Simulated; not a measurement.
# Ru3Zr3B3, a composed functional: a self-consistent calculation at fixed positions

Program: an electronic-structure code (development build), plane waves with its own PAW datasets. The cell is a known structure type with other elements put in, at an estimated volume. It was generated, and needn't be a real material.

## Input

Lengths are in Å, energies in eV and positions fractional. Keys for the starting density, mixing and convergence are left out.

```yaml
crystal:
  lattice:
    - [3.08024, 5.335132, 0.0]
    - [-3.08024, 5.335132, 0.0]
    - [0.0, 0.0, 3.384218]
  atoms:
    - { symbol: Ru, position: [0.248, 0.752, 0.0] }
    - { symbol: Ru, position: [0.752, 0.0, 0.0] }
    - { symbol: Ru, position: [0.0, 0.248, 0.0] }
    - { symbol: Zr, position: [0.58, 0.42, 0.5] }
    - { symbol: Zr, position: [0.42, 0.0, 0.5] }
    - { symbol: Zr, position: [0.0, 0.58, 0.5] }
    - { symbol: B, position: [0.0, 0.0, 0.5] }
    - { symbol: B, position: [0.3333, 0.3334, 0.0] }
    - { symbol: B, position: [0.6667, 0.6666, 0.0] }
kpoints:
  mp_grid: { grid: [2, 2, 4], shift: [0, 0, 0] }
magnetization:
  spin_polarized: false
scf:
  occupations: { method: cold, width: 0.1462 }
hamiltonian:
  pseudopotentials: { kind: paw }
  xc:
    exchange: hjs_pbesol
    correlation: pbesol
    exx: { coeff: 0.233, omega: 0.224 }
basis:
  ecutwfc: 420
```

## Result

The hybrid ran on the mesh above. Its free energy and density were then corrected to a 4×4×5 mesh, by adding the change that a PBEsol run showed between the two meshes.

- Free energy: -30404.1132 eV per cell, -3378.2348 eV per atom (its zero depends on the PAW datasets)
- Valence electrons: 93
- k-points at the start of the run: 9
- Spin: not polarised

Electrons near each atom are the smooth valence density's integral over a sphere (radii in Å: Ru 1.40, Zr 1.40, B 1.15). The spheres may overlap, only waves up to 11 Å⁻¹ are summed, and the values aren't ionic charges.

| Atom | Electrons |
|---|---|
| Ru 1 | 15.69 |
| Ru 2 | 15.69 |
| Ru 3 | 15.69 |
| Zr 4 | 10.41 |
| Zr 5 | 10.41 |
| Zr 6 | 10.41 |
| B 7 | 3.02 |
| B 8 | 2.97 |
| B 9 | 2.97 |

Long-wave Fourier components of the smooth valence density, as its integral over the cell times exp(-iG·r), in electrons:

| h k l | d, Å | Re | Im |
|---|---|---|---|
| 0 1 0 | 5.335 | 6.73 | 0.00 |
| 1 0 0 | 5.335 | 6.72 | 0.00 |
| 1 1 0 | 5.335 | 6.72 | 0.00 |
| 0 0 1 | 3.384 | 13.5 | 0.00 |
| 1 2 0 | 3.080 | -12.7 | 8.50 |
| 1 -1 0 | 3.080 | -12.7 | 8.50 |
| 2 1 0 | 3.080 | -12.7 | -8.50 |
| 0 1 1 | 2.858 | 11.1 | 0.00 |
| 0 1 -1 | 2.858 | 11.1 | 0.00 |
| 1 0 1 | 2.858 | 11.1 | 0.00 |
| 1 0 -1 | 2.858 | 11.1 | 0.00 |
| 1 1 1 | 2.858 | 11.1 | 0.00 |
| 1 1 -1 | 2.858 | 11.1 | 0.00 |
| 0 2 0 | 2.668 | 1.92 | 0.00 |

This state isn't known to be the ground state.
